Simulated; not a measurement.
# Bi4In4S4, PBE: a self-consistent calculation at fixed positions

Program: an electronic-structure code (development build), plane waves with its own PAW datasets. The cell is a known structure type with other elements put in, then strained and with its atoms displaced. It was generated, and needn't be a real material.

## Input

Lengths are in Å, energies in eV and positions fractional. Keys for the starting density, mixing and convergence are left out.

```yaml
crystal:
  lattice:
    - [7.942613, 0.05995, 0.18465]
    - [0.071926, 9.7805, 0.140565]
    - [0.090361, 0.057334, 3.840761]
  atoms:
    - { symbol: Bi, position: [0.131453, 0.126432, 0.229787] }
    - { symbol: Bi, position: [0.869157, 0.875971, 0.734406] }
    - { symbol: Bi, position: [0.628578, 0.373128, 0.246895] }
    - { symbol: Bi, position: [0.371349, 0.631243, 0.753344] }
    - { symbol: In, position: [0.475734, 0.817747, 0.25842] }
    - { symbol: In, position: [0.521323, 0.179431, 0.764599] }
    - { symbol: In, position: [0.983306, 0.682753, 0.26421] }
    - { symbol: In, position: [0.01754, 0.314487, 0.757592] }
    - { symbol: S, position: [0.826443, 0.035927, 0.259567] }
    - { symbol: S, position: [0.168106, 0.956469, 0.739785] }
    - { symbol: S, position: [0.327073, 0.463648, 0.240121] }
    - { symbol: S, position: [0.673722, 0.540528, 0.746188] }
kpoints:
  mp_grid: { grid: [3, 2, 5], shift: [0.5, 0.0, 0.5] }
magnetization:
  spin_polarized: false
scf:
  occupations: { method: fermi_dirac }
  lower_state_search: "off"
hamiltonian:
  pseudopotentials: { kind: paw }
  xc: pbe
basis:
  ecutwfc: 420
```

## Result

- Free energy: -75579.6615 eV per cell, -6298.3051 eV per atom (its zero depends on the PAW datasets)
- Energy extrapolated to zero smearing: -75579.5364 eV per cell
- Valence electrons: 136
- k-points at the start of the run: 16
- Spin: not polarised

Electrons near each atom are the smooth valence density's integral over a sphere (radii in Å: Bi 1.40, In 1.40, S 1.32). The spheres may overlap, only waves up to 11 Å⁻¹ are summed, and the values aren't ionic charges.

| Atom | Electrons |
|---|---|
| Bi 1 | 13.00 |
| Bi 2 | 13.06 |
| Bi 3 | 13.00 |
| Bi 4 | 13.03 |
| In 5 | 11.45 |
| In 6 | 11.42 |
| In 7 | 11.42 |
| In 8 | 11.44 |
| S 9 | 5.48 |
| S 10 | 5.44 |
| S 11 | 5.43 |
| S 12 | 5.43 |

Long-wave Fourier components of the smooth valence density, as its integral over the cell times exp(-iG·r), in electrons:

| h k l | d, Å | Re | Im |
|---|---|---|---|
| 0 1 0 | 9.777 | 0.92 | 0.52 |
| 1 0 0 | 7.936 | -0.07 | -0.23 |
| 1 1 0 | 6.204 | 15.6 | -0.28 |
| 1 -1 0 | 6.120 | 13.8 | 0.25 |
| 0 2 0 | 4.888 | -12.9 | -0.28 |
| 1 2 0 | 4.188 | -20.1 | 1.30 |
| 1 -2 0 | 4.136 | 20.2 | 0.68 |
| 2 0 0 | 3.968 | 24.9 | 0.12 |
| 0 0 1 | 3.836 | 0.36 | 0.05 |
| 2 1 0 | 3.694 | -32.4 | 0.15 |
| 2 -1 0 | 3.659 | 32.1 | 0.37 |
| 0 1 1 | 3.607 | 1.10 | -3.25 |
| 0 1 -1 | 3.537 | -1.82 | -4.24 |
| 1 0 1 | 3.519 | -1.78 | -1.55 |

This state isn't known to be the ground state.
